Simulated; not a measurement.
# WBa2MnO6, r2SCAN: a self-consistent calculation at fixed positions

Program: an electronic-structure code (development build), plane waves with its own PAW datasets. The cell is a known structure type with other elements put in, at an estimated volume. It was generated, and needn't be a real material.

## Input

Lengths are in Å, energies in eV and positions fractional. Keys for the starting density, mixing and convergence are left out.

```yaml
crystal:
  lattice:
    - [0.0, 4.013872, 4.013872]
    - [4.013872, 0.0, 4.013872]
    - [4.013872, 4.013872, 0.0]
  atoms:
    - { symbol: W, position: [0.0, 0.0, 0.0] }
    - { symbol: Ba, position: [0.25, 0.25, 0.25] }
    - { symbol: Ba, position: [0.75, 0.75, 0.75] }
    - { symbol: Mn, position: [0.5, 0.5, 0.5] }
    - { symbol: O, position: [0.776, 0.224, 0.224] }
    - { symbol: O, position: [0.224, 0.776, 0.224] }
    - { symbol: O, position: [0.224, 0.776, 0.776] }
    - { symbol: O, position: [0.776, 0.224, 0.776] }
    - { symbol: O, position: [0.224, 0.224, 0.776] }
    - { symbol: O, position: [0.776, 0.776, 0.224] }
kpoints:
  mp_grid: { grid: [4, 4, 4], shift: [0.0, 0.0, 0.0] }
magnetization:
  spin_polarized: false
scf:
  occupations: { method: fermi_dirac }
  lower_state_search: "off"
hamiltonian:
  pseudopotentials: { kind: paw }
  xc: r2scan
basis:
  ecutwfc: 500
```

## Result

- Free energy: -29648.9438 eV per cell, -2964.8944 eV per atom (its zero depends on the PAW datasets)
- Energy extrapolated to zero smearing: -29648.8398 eV per cell
- Valence electrons: 85
- k-points at the start of the run: 8
- Spin: not polarised

Electrons near each atom are the smooth valence density's integral over a sphere (radii in Å: W 1.40, Ba 1.40, Mn 1.40, O 0.95). The spheres may overlap, only waves up to 11 Å⁻¹ are summed, and the values aren't ionic charges.

| Atom | Electrons |
|---|---|
| W 1 | 15.13 |
| Ba 2 | 7.41 |
| Ba 3 | 7.41 |
| Mn 4 | 14.19 |
| O 5 | 5.88 |
| O 6 | 5.88 |
| O 7 | 5.88 |
| O 8 | 5.88 |
| O 9 | 5.88 |
| O 10 | 5.88 |

Long-wave Fourier components of the smooth valence density, as the integral over the cell of the density times exp(-iG·r), in electrons:

| h k l | d, Å | Re | Im |
|---|---|---|---|
| 0 0 1 | 4.635 | 2.89 | 0.00 |
| 0 1 0 | 4.635 | 2.89 | 0.00 |
| 1 0 0 | 4.635 | 2.89 | 0.00 |
| 1 1 1 | 4.635 | 2.89 | 0.00 |
| 0 1 1 | 4.014 | 21.6 | 0.00 |
| 1 0 1 | 4.014 | 21.6 | 0.00 |
| 1 1 0 | 4.014 | 21.6 | 0.00 |
| 1 2 1 | 2.838 | 15.0 | 0.00 |
| 2 1 1 | 2.838 | 15.0 | 0.00 |
| 0 1 -1 | 2.838 | 15.0 | 0.00 |
| 1 0 -1 | 2.838 | 15.0 | 0.00 |
| 1 1 2 | 2.838 | 15.0 | 0.00 |
| 1 -1 0 | 2.838 | 15.0 | 0.00 |
| 0 1 2 | 2.421 | -4.63 | 0.00 |

This state isn't known to be the ground state. Spin polarisation was switched off, and a magnetic state may lie much lower.
